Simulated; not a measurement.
# Ga4Ca2Al4, r2SCAN: a self-consistent calculation at fixed positions

Program: an electronic-structure code (development build), plane waves with its own PAW datasets. The cell is a slab in vacuum. It was generated, and needn't be a real material.

## Input

Lengths are in Å, energies in eV and positions fractional. Keys for the starting density, mixing and convergence are left out.

```yaml
crystal:
  lattice:
    - [8.885279, 0.0, 0.0]
    - [1.086428, -4.204297, 0.0]
    - [0.0, 0.0, 13.180072]
  atoms:
    - { symbol: Ga, position: [0.374471, 0.315293, 0.082873] }
    - { symbol: Ga, position: [0.757519, 0.135562, 0.289316] }
    - { symbol: Ga, position: [0.790692, 0.584714, 0.013054] }
    - { symbol: Ga, position: [0.175961, 0.43343, 0.22818] }
    - { symbol: Ca, position: [0.082416, 0.968122, 0.048519] }
    - { symbol: Ca, position: [0.463773, 0.800505, 0.257929] }
    - { symbol: Al, position: [0.671391, 0.173271, 0.105527] }
    - { symbol: Al, position: [0.065186, 0.999308, 0.312628] }
    - { symbol: Al, position: [0.874837, 0.59596, 0.209043] }
    - { symbol: Al, position: [0.264641, 0.392193, 0.418656] }
kpoints:
  mp_grid: { grid: [2, 4, 1], shift: [0.0, 0.0, 0.0] }
magnetization:
  spin_polarized: false
scf:
  occupations: { method: methfessel_paxton, width: 0.0413 }
  lower_state_search: "off"
hamiltonian:
  pseudopotentials: { kind: paw }
  xc: r2scan
basis:
  ecutwfc: 500
```

## Result

- Free energy: -20963.8578 eV per cell, -2096.3858 eV per atom (its zero depends on the PAW datasets)
- Energy extrapolated to zero smearing: -20963.8572 eV per cell
- Valence electrons: 84
- k-points at the start of the run: 6
- Spin: not polarised

Electrons near each atom are the smooth valence density's integral over a sphere (radii in Å: Ga 1.40, Ca 1.40, Al 1.40). The spheres may overlap, only waves up to 11 Å⁻¹ are summed, and the values aren't ionic charges.

| Atom | Electrons |
|---|---|
| Ga 1 | 11.90 |
| Ga 2 | 12.08 |
| Ga 3 | 11.86 |
| Ga 4 | 12.22 |
| Ca 5 | 8.29 |
| Ca 6 | 8.32 |
| Al 7 | 2.03 |
| Al 8 | 1.94 |
| Al 9 | 2.02 |
| Al 10 | 1.68 |

Long-wave Fourier components of the smooth valence density, as its integral over the cell times exp(-iG·r), in electrons:

| h k l | d, Å | Re | Im |
|---|---|---|---|
| 0 0 1 | 13.180 | 30.3 | -53.0 |
| 1 0 0 | 8.603 | 2.10 | -1.43 |
| 1 0 1 | 7.204 | -2.01 | 1.54 |
| 1 0 -1 | 7.204 | 7.48 | -1.39 |
| 0 0 2 | 6.590 | -7.47 | -13.8 |
| 1 0 2 | 5.231 | -7.34 | 5.91 |
| 1 0 -2 | 5.231 | 15.3 | 2.30 |
| 0 0 3 | 4.393 | 18.5 | 4.68 |
| 2 0 0 | 4.301 | -17.6 | 5.01 |
| 1 1 0 | 4.216 | -5.41 | 8.05 |
| 0 1 0 | 4.204 | -7.24 | -9.90 |
| 2 0 1 | 4.089 | -5.01 | 17.0 |
| 2 0 -1 | 4.089 | -3.48 | -3.46 |
| 1 1 1 | 4.016 | 2.78 | 0.11 |

This state isn't known to be the ground state.
